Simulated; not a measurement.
# Li2Be2B2O6, PBE: a self-consistent calculation at fixed positions

Program: an electronic-structure code (development build), plane waves with its own PAW datasets. The cell is a slab in vacuum. It was generated, and needn't be a real material.

## Input

Lengths are in Å, energies in eV and positions fractional. Keys for the starting density, mixing and convergence are left out.

```yaml
crystal:
  lattice:
    - [7.679099, 0.0, 0.0]
    - [-0.364008, -4.761173, 0.0]
    - [0.0, 0.0, 10.361417]
  atoms:
    - { symbol: Li, position: [0.049385, 0.003562, 0.088406] }
    - { symbol: Li, position: [0.736382, 0.247455, 0.068543] }
    - { symbol: Be, position: [0.030995, 0.491592, 0.244398] }
    - { symbol: Be, position: [0.408568, 0.235858, 0.180241] }
    - { symbol: B, position: [0.215514, 0.53649, 0.037957] }
    - { symbol: B, position: [0.582062, 0.719475, 0.109528] }
    - { symbol: O, position: [0.918614, 0.185095, 0.220957] }
    - { symbol: O, position: [0.525696, 0.536853, 0.203158] }
    - { symbol: O, position: [0.10459, 0.620315, 0.12611] }
    - { symbol: O, position: [0.707675, 0.607754, 0.029048] }
    - { symbol: O, position: [0.535465, 0.968035, 0.100437] }
    - { symbol: O, position: [0.273746, 0.259985, 0.047484] }
kpoints:
  mp_grid: { grid: [3, 4, 1], shift: [0.5, 0.5, 0.0] }
magnetization:
  spin_polarized: false
scf:
  occupations: { method: fermi_dirac }
  lower_state_search: "off"
hamiltonian:
  pseudopotentials: { kind: paw }
  xc: pbe
basis:
  ecutwfc: 420
```

## Result

- Free energy: -4313.6778 eV per cell, -359.4731 eV per atom (its zero depends on the PAW datasets)
- Energy extrapolated to zero smearing: -4313.5906 eV per cell
- Valence electrons: 52
- k-points at the start of the run: 6
- Spin: not polarised

Electrons near each atom are the smooth valence density's integral over a sphere (radii in Å: Li 1.40, Be 1.31, B 1.15, O 0.95). The spheres may overlap, only waves up to 11 Å⁻¹ are summed, and the values aren't ionic charges.

| Atom | Electrons |
|---|---|
| Li 1 | 3.19 |
| Li 2 | 3.39 |
| Be 3 | 3.26 |
| Be 4 | 2.61 |
| B 5 | 4.12 |
| B 6 | 5.81 |
| O 7 | 5.56 |
| O 8 | 5.86 |
| O 9 | 5.98 |
| O 10 | 5.73 |
| O 11 | 5.93 |
| O 12 | 5.76 |

Long-wave Fourier components of the smooth valence density, as its integral over the cell times exp(-iG·r), in electrons:

| h k l | d, Å | Re | Im |
|---|---|---|---|
| 0 0 1 | 10.361 | 33.7 | -30.2 |
| 1 0 0 | 7.657 | -3.54 | 1.34 |
| 1 0 1 | 6.158 | -2.72 | 0.14 |
| 1 0 -1 | 6.158 | -5.55 | -1.31 |
| 0 0 2 | 5.181 | 4.48 | -29.0 |
| 0 1 0 | 4.761 | -7.21 | -2.12 |
| 0 1 1 | 4.326 | -6.35 | 4.10 |
| 0 1 -1 | 4.326 | -2.10 | -3.13 |
| 1 0 2 | 4.291 | -4.52 | 0.74 |
| 1 0 -2 | 4.291 | -2.08 | -5.01 |
| 1 -1 0 | 4.189 | 4.28 | 5.45 |
| 1 1 0 | 3.912 | -1.68 | -3.66 |
| 1 -1 1 | 3.884 | 9.31 | -0.39 |
| 1 -1 -1 | 3.884 | -3.25 | 0.79 |

This state isn't known to be the ground state.
